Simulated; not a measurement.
# PrAg2In, PBE: a self-consistent calculation at fixed positions

Program: an electronic-structure code (development build), plane waves with its own PAW datasets. The cell is a known structure type with other elements put in, then strained and with its atoms displaced. It was generated, and needn't be a real material.

## Input

Lengths are in Å, energies in eV and positions fractional. Keys for the starting density, mixing and convergence are left out.

```yaml
crystal:
  lattice:
    - [-0.065227, 3.591884, 3.50043]
    - [3.447141, 0.00293, 3.432274]
    - [3.518595, 3.595182, -0.068525]
  atoms:
    - { symbol: Pr, position: [0.515114, 0.463444, 0.531203] }
    - { symbol: Ag, position: [0.209954, 0.273112, 0.228043] }
    - { symbol: Ag, position: [0.768536, 0.791921, 0.756504] }
    - { symbol: In, position: [0.978338, 0.036885, 0.010074] }
kpoints:
  mp_grid: { grid: [4, 5, 4], shift: [0.5, 0.5, 0.5] }
magnetization:
  spin_polarized: false
scf:
  occupations: { method: fermi_dirac, width: 0.0117 }
  lower_state_search: "off"
hamiltonian:
  pseudopotentials: { kind: paw }
  xc: pbe
basis:
  ecutwfc: 420
```

## Result

- Free energy: -27713.4870 eV per cell, -6928.3717 eV per atom (its zero depends on the PAW datasets)
- Energy extrapolated to zero smearing: -27713.4832 eV per cell
- Valence electrons: 64
- k-points at the start of the run: 40
- Spin: not polarised

Electrons near each atom are the smooth valence density's integral over a sphere (radii in Å: Pr 1.40, Ag 1.40, In 1.40). The spheres may overlap, only waves up to 11 Å⁻¹ are summed, and the values aren't ionic charges.

| Atom | Electrons |
|---|---|
| Pr 1 | 10.49 |
| Ag 2 | 18.16 |
| Ag 3 | 18.16 |
| In 4 | 11.50 |

Long-wave Fourier components of the smooth valence density, as its integral over the cell times exp(-iG·r), in electrons:

| h k l | d, Å | Re | Im |
|---|---|---|---|
| 0 0 1 | 4.138 | 4.35 | 1.10 |
| 1 0 0 | 4.133 | 6.99 | 2.44 |
| 1 1 1 | 4.030 | -8.29 | -0.15 |
| 0 1 0 | 4.026 | 3.27 | -4.33 |
| 1 0 1 | 3.592 | -11.7 | -4.56 |
| 0 1 1 | 3.514 | -12.3 | 2.05 |
| 1 1 0 | 3.499 | -11.6 | 3.80 |
| 1 0 -1 | 2.529 | 32.1 | 2.09 |
| 1 1 2 | 2.514 | 30.0 | -3.23 |
| 1 -1 0 | 2.510 | 30.5 | 6.74 |
| 0 1 -1 | 2.506 | 30.9 | -4.78 |
| 2 1 1 | 2.506 | 29.2 | -1.17 |
| 1 2 1 | 2.432 | 28.0 | -7.25 |
| 1 0 2 | 2.166 | -3.88 | 0.40 |

This state isn't known to be the ground state.
